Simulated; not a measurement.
# Ca3Li3Pb3, a composed functional: a self-consistent calculation at fixed positions

Program: an electronic-structure code (development build), plane waves with its own PAW datasets. The cell is strained, with displaced atoms. It was generated, and needn't be a real material.

## Input

Lengths are in Å, energies in eV and positions fractional. Keys for the starting density, mixing and convergence are left out.

```yaml
crystal:
  lattice:
    - [2.465665, 4.197124, -0.021276]
    - [-2.466201, 4.197433, 0.088771]
    - [-0.245168, 0.086816, 10.782562]
  atoms:
    - { symbol: Ca, position: [0.064486, 0.959654, 0.325846] }
    - { symbol: Ca, position: [0.026213, 0.998332, 0.675887] }
    - { symbol: Ca, position: [0.993385, 0.982505, 0.016096] }
    - { symbol: Li, position: [0.663987, 0.649467, 0.198378] }
    - { symbol: Li, position: [0.658852, 0.682394, 0.790097] }
    - { symbol: Li, position: [0.3181, 0.330422, 0.500119] }
    - { symbol: Pb, position: [0.321211, 0.374312, 0.15235] }
    - { symbol: Pb, position: [0.301659, 0.360773, 0.835017] }
    - { symbol: Pb, position: [0.696708, 0.662305, 0.491653] }
kpoints:
  mp_grid: { grid: [4, 4, 2], shift: [0.0, 0.0, 0.0] }
magnetization:
  spin_polarized: false
scf:
  occupations: { method: methfessel_paxton, width: 0.0248 }
  lower_state_search: "off"
hamiltonian:
  pseudopotentials: { kind: paw }
  xc:
    exchange: { pbe: { weight: 1.0, kappa: 1.169, mu: 0.2084 } }
    correlation: lyp
basis:
  ecutwfc: 420
```

## Result

- Free energy: -41712.7471 eV per cell, -4634.7497 eV per atom (its zero depends on the PAW datasets)
- Energy extrapolated to zero smearing: -41712.7471 eV per cell
- Valence electrons: 81
- k-points at the start of the run: 20
- Spin: not polarised

Electrons near each atom are the smooth valence density's integral over a sphere (radii in Å: Ca 1.40, Li 1.40, Pb 1.40). The spheres may overlap, only waves up to 11 Å⁻¹ are summed, and the values aren't ionic charges.

| Atom | Electrons |
|---|---|
| Ca 1 | 8.48 |
| Ca 2 | 8.46 |
| Ca 3 | 8.47 |
| Li 4 | 2.76 |
| Li 5 | 2.72 |
| Li 6 | 2.71 |
| Pb 7 | 12.24 |
| Pb 8 | 12.19 |
| Pb 9 | 12.21 |

Long-wave Fourier components of the smooth valence density, as its integral over the cell times exp(-iG·r), in electrons:

| h k l | d, Å | Re | Im |
|---|---|---|---|
| 0 0 1 | 10.773 | 0.72 | -0.96 |
| 0 0 2 | 5.387 | -1.23 | -1.35 |
| 1 0 0 | 4.250 | 6.49 | -11.0 |
| 0 1 0 | 4.249 | -1.09 | -1.72 |
| 1 1 0 | 4.197 | 2.66 | 6.92 |
| 0 1 1 | 4.018 | 1.56 | -12.8 |
| 1 0 -1 | 3.996 | 0.48 | -14.4 |
| 1 1 1 | 3.932 | 2.95 | 13.6 |
| 1 0 1 | 3.913 | 0.20 | -13.0 |
| 0 1 -1 | 3.891 | -3.37 | -13.2 |
| 1 1 -1 | 3.889 | 3.00 | 18.1 |
| 0 0 3 | 3.591 | -13.0 | -5.99 |
| 0 1 2 | 3.415 | -1.95 | 6.93 |
| 1 0 -2 | 3.388 | -0.59 | 12.6 |

This state isn't known to be the ground state.
